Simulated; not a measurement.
# CuC2N2S2, a composed functional: a self-consistent calculation at fixed positions

Program: an electronic-structure code (development build), plane waves with its own PAW datasets. The cell matches entry 1559345 of the Crystallography Open Database, at 1.002 times its volume per atom.

## Input

Lengths are in Å, energies in eV and positions fractional. Keys for the starting density, mixing and convergence are left out.

```yaml
crystal:
  lattice:
    - [3.917996, 0.0, 0.0]
    - [1.661383, 5.189937, 0.0]
    - [0.521521, 1.105665, 5.94649]
  atoms:
    - { symbol: Cu, position: [0.0, 0.0, 0.0] }
    - { symbol: C, position: [0.22451, 0.51547, 0.78756] }
    - { symbol: C, position: [0.77549, 0.48453, 0.21244] }
    - { symbol: "N", position: [0.84415, 0.28463, 0.15861] }
    - { symbol: "N", position: [0.15585, 0.71537, 0.84139] }
    - { symbol: S, position: [0.32667, 0.22294, 0.71543] }
    - { symbol: S, position: [0.67333, 0.77706, 0.28457] }
kpoints:
  mp_grid: { grid: [5, 4, 3], shift: [0.0, 0.0, 0.0] }
magnetization:
  spin_polarized: false
scf:
  occupations: { method: fermi_dirac }
  lower_state_search: "off"
hamiltonian:
  pseudopotentials: { kind: paw }
  xc:
    exchange: { pbe: { weight: 1.0, kappa: 0.606, mu: 0.191 } }
    correlation: pbe
basis:
  ecutwfc: 420
```

## Result

- Free energy: -9658.5896 eV per cell, -1379.7985 eV per atom (its zero depends on the PAW datasets)
- Energy extrapolated to zero smearing: -9658.5399 eV per cell
- Valence electrons: 49
- k-points at the start of the run: 31
- Spin: not polarised

Electrons near each atom are the smooth valence density's integral over a sphere (radii in Å: Cu 1.40, C 1.06, N 1.02, S 1.32). The spheres may overlap, only waves up to 11 Å⁻¹ are summed, and the values aren't ionic charges.

| Atom | Electrons |
|---|---|
| Cu 1 | 18.85 |
| C 2 | 4.90 |
| C 3 | 4.90 |
| N 4 | 5.42 |
| N 5 | 5.42 |
| S 6 | 5.58 |
| S 7 | 5.58 |

Long-wave Fourier components of the smooth valence density, as the integral over the cell of the density times exp(-iG·r), in electrons:

| h k l | d, Å | Re | Im |
|---|---|---|---|
| 0 0 1 | 5.947 | 21.9 | 0.00 |
| 0 1 0 | 5.103 | 10.3 | 0.00 |
| 0 1 1 | 4.278 | 14.1 | 0.00 |
| 1 0 0 | 3.730 | 17.8 | 0.00 |
| 0 1 -1 | 3.564 | 13.5 | 0.00 |
| 1 1 0 | 3.551 | 14.1 | 0.00 |
| 1 1 1 | 3.277 | 7.98 | 0.00 |
| 1 0 1 | 3.199 | 31.9 | 0.00 |
| 1 0 -1 | 3.122 | 3.49 | 0.00 |
| 0 0 2 | 2.973 | 3.24 | 0.00 |
| 1 1 -1 | 2.862 | 26.9 | 0.00 |
| 0 1 2 | 2.801 | 9.85 | 0.00 |
| 1 -1 0 | 2.661 | 10.3 | 0.00 |
| 0 2 0 | 2.551 | 7.93 | 0.00 |

This state isn't known to be the ground state.
